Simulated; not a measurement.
# CuNiSb2, a composed functional: a self-consistent calculation at fixed positions

Program: an electronic-structure code (development build), plane waves with its own PAW datasets. The cell matches entry 9014572 of the Crystallography Open Database, at 1.037 times its volume per atom.

## Input

Lengths are in Å, energies in eV and positions fractional. Keys for the starting density, mixing and convergence are left out.

```yaml
crystal:
  lattice:
    - [4.100822, 0.0, 0.0]
    - [-2.050411, 3.551417, 0.0]
    - [0.0, 0.0, 5.201394]
  atoms:
    - { symbol: Cu, position: [0.0, 0.0, 0.0], spin: 1.0 }
    - { symbol: Ni, position: [0.0, 0.0, 0.5], spin: 2.0 }
    - { symbol: Sb, position: [0.33333, 0.66667, 0.2703], spin: 0.0 }
    - { symbol: Sb, position: [0.66667, 0.33333, 0.7297], spin: 0.0 }
kpoints:
  mp_grid: { grid: [3, 3, 2], shift: [0, 0, 0] }
magnetization:
  spin_polarized: true
scf:
  occupations: { method: fermi_dirac }
hamiltonian:
  pseudopotentials: { kind: paw }
  xc:
    exchange: pbe
    correlation: pbe
    exx: { coeff: 0.21, omega: 0.119 }
basis:
  ecutwfc: 420
```

## Result

The hybrid ran on the mesh above. Its free energy and density were then corrected to a 5×5×4 mesh, by adding the change that a PBE run showed between the two meshes.

- Free energy: -25439.1059 eV per cell, -6359.7765 eV per atom (its zero depends on the PAW datasets)
- Valence electrons: 67
- k-points at the start of the run: 6
- Spin: collinear
- Total spin moment of the cell: about -0.2 μB

Electrons near each atom are the smooth valence density's integral over a sphere (radii in Å: Cu 1.40, Ni 1.38, Sb 1.40). The spheres may overlap, only waves up to 11 Å⁻¹ are summed, and the values aren't ionic charges. The spin moments are the program's own, from other spheres that don't overlap.

| Atom | Electrons | Spin moment, μB |
|---|---|---|
| Cu 1 | 18.62 | 0.00 |
| Ni 2 | 17.86 | -0.20 |
| Sb 3 | 13.05 | 0.00 |
| Sb 4 | 13.05 | 0.00 |

Long-wave Fourier components of the smooth valence density, as its integral over the cell times exp(-iG·r), in electrons:

| h k l | d, Å | Re | Im |
|---|---|---|---|
| 0 0 1 | 5.201 | -2.17 | 0.00 |
| 0 1 0 | 3.551 | 20.3 | 0.00 |
| 1 0 0 | 3.551 | 20.3 | 0.00 |
| 1 -1 0 | 3.551 | 20.3 | 0.00 |
| 0 1 1 | 2.933 | 16.9 | 0.00 |
| 0 1 -1 | 2.933 | -12.9 | 0.00 |
| 1 0 1 | 2.933 | -12.9 | 0.00 |
| 1 0 -1 | 2.933 | 16.9 | 0.00 |
| 1 -1 1 | 2.933 | 16.9 | 0.00 |
| 1 -1 -1 | 2.933 | -12.9 | 0.00 |
| 0 0 2 | 2.601 | 11.2 | 0.00 |
| 0 1 2 | 2.098 | 26.0 | 0.00 |
| 0 1 -2 | 2.098 | 31.4 | 0.00 |
| 1 0 2 | 2.098 | 31.4 | 0.00 |

This state isn't known to be the ground state.
